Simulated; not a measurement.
# SO2, r2SCAN: a self-consistent calculation at fixed positions

Program: an electronic-structure code (development build), plane waves with its own PAW datasets. The system is an isolated atom, molecule or cluster in a periodic box.

## Input

Lengths are in Å, energies in eV and positions fractional. Keys for the starting density, mixing and convergence are left out.

```yaml
crystal:
  lattice:
    - [10.276154, 0.0, 0.0]
    - [0.0, 9.088764, 0.0]
    - [0.0, 0.0, 8.991639]
  atoms:
    - { symbol: S, position: [0.499918186, 0.497450606, 0.498913801] }
    - { symbol: O, position: [0.374424057, 0.423340207, 0.572086958] }
    - { symbol: O, position: [0.625575943, 0.576659793, 0.427913042] }
kpoints:
  mp_grid: { grid: [1, 1, 1], shift: [0.0, 0.0, 0.0] }
magnetization:
  spin_polarized: false
scf:
  occupations: { method: gaussian, width: 0.014 }
  lower_state_search: "off"
hamiltonian:
  pseudopotentials: { kind: paw }
  xc: r2scan
basis:
  ecutwfc: 500
```

## Result

- Free energy: -2037.1544 eV per cell, -679.0515 eV per atom (its zero depends on the PAW datasets)
- Energy extrapolated to zero smearing: -2037.1544 eV per cell
- Valence electrons: 18
- k-points at the start of the run: 1
- Spin: not polarised

Electrons near each atom are the smooth valence density's integral over a sphere (radii in Å: S 1.32, O 0.95). The spheres may overlap, only waves up to 11 Å⁻¹ are summed, and the values aren't ionic charges.

| Atom | Electrons |
|---|---|
| S 1 | 6.41 |
| O 2 | 5.57 |
| O 3 | 5.56 |

Long-wave Fourier components of the smooth valence density, as its integral over the cell times exp(-iG·r), in electrons:

| h k l | d, Å | Re | Im |
|---|---|---|---|
| 1 0 0 | 10.276 | -13.6 | 0.00 |
| 0 1 0 | 9.089 | -15.6 | -0.08 |
| 0 0 1 | 8.992 | -15.8 | -0.04 |
| 1 1 0 | 6.808 | 8.06 | 0.08 |
| 1 -1 0 | 6.808 | 15.7 | -0.08 |
| 1 0 1 | 6.767 | 15.6 | 0.03 |
| 1 0 -1 | 6.767 | 8.37 | -0.04 |
| 0 1 1 | 6.392 | 16.0 | 0.11 |
| 0 1 -1 | 6.392 | 11.4 | 0.04 |
| 1 1 1 | 5.428 | -11.8 | -0.11 |
| 1 1 -1 | 5.428 | -2.52 | -0.04 |
| 1 -1 1 | 5.428 | -15.2 | 0.04 |
| 1 -1 -1 | 5.428 | -12.3 | 0.11 |
| 2 0 0 | 5.138 | 4.01 | 0.00 |

This state isn't known to be the ground state.
